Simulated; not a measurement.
# Si2, PBE: a self-consistent calculation at fixed positions

Program: an electronic-structure code (development build), plane waves with its own PAW datasets. The cell is a crystal's, with a point defect. It was generated, and needn't be a real material.

## Input

Lengths are in Å, energies in eV and positions fractional. Keys for the starting density, mixing and convergence are left out.

```yaml
crystal:
  lattice:
    - [3.838202, -0.069133, 0.100381]
    - [-1.978972, 3.347092, 0.09399]
    - [0.107981, 0.179091, 4.176697]
  atoms:
    - { symbol: Si, position: [0.351183, 0.743931, 0.452624] }
    - { symbol: Si, position: [0.674873, 0.359645, 0.446515] }
kpoints:
  mp_grid: { grid: [6, 5, 4], shift: [0.0, 0.5, 0.0] }
magnetization:
  spin_polarized: false
scf:
  occupations: { method: gaussian, width: 0.0424 }
  lower_state_search: "off"
hamiltonian:
  pseudopotentials: { kind: paw }
  xc: pbe
basis:
  ecutwfc: 420
```

## Result

- Free energy: -1269.8602 eV per cell, -634.9301 eV per atom (its zero depends on the PAW datasets)
- Energy extrapolated to zero smearing: -1269.8602 eV per cell
- Valence electrons: 8
- k-points at the start of the run: 62
- Spin: not polarised

Electrons near each atom are the smooth valence density's integral over a sphere (radii in Å: Si 1.40). The spheres may overlap, only waves up to 11 Å⁻¹ are summed, and the values aren't ionic charges.

| Atom | Electrons |
|---|---|
| Si 1 | 3.64 |
| Si 2 | 3.64 |

Long-wave Fourier components of the smooth valence density, as its integral over the cell times exp(-iG·r), in electrons:

| h k l | d, Å | Re | Im |
|---|---|---|---|
| 0 0 1 | 4.160 | -3.84 | -1.26 |
| 1 -1 0 | 3.373 | -1.76 | -0.44 |
| 0 1 0 | 3.301 | -0.89 | 0.30 |
| 1 0 0 | 3.259 | -1.42 | 0.12 |
| 0 1 1 | 2.704 | 0.54 | 0.00 |
| 1 0 1 | 2.685 | 0.82 | 0.20 |
| 1 -1 1 | 2.624 | 0.75 | 0.47 |
| 1 -1 -1 | 2.616 | 0.91 | -0.07 |
| 0 1 -1 | 2.482 | 0.35 | -0.26 |
| 1 0 -1 | 2.461 | 0.53 | -0.22 |
| 0 0 2 | 2.080 | 0.38 | 0.28 |
| 1 -2 0 | 1.942 | -0.19 | -0.12 |
| 2 -1 0 | 1.916 | -0.14 | -0.02 |
| 1 1 0 | 1.877 | -0.34 | 0.15 |

This state isn't known to be the ground state.
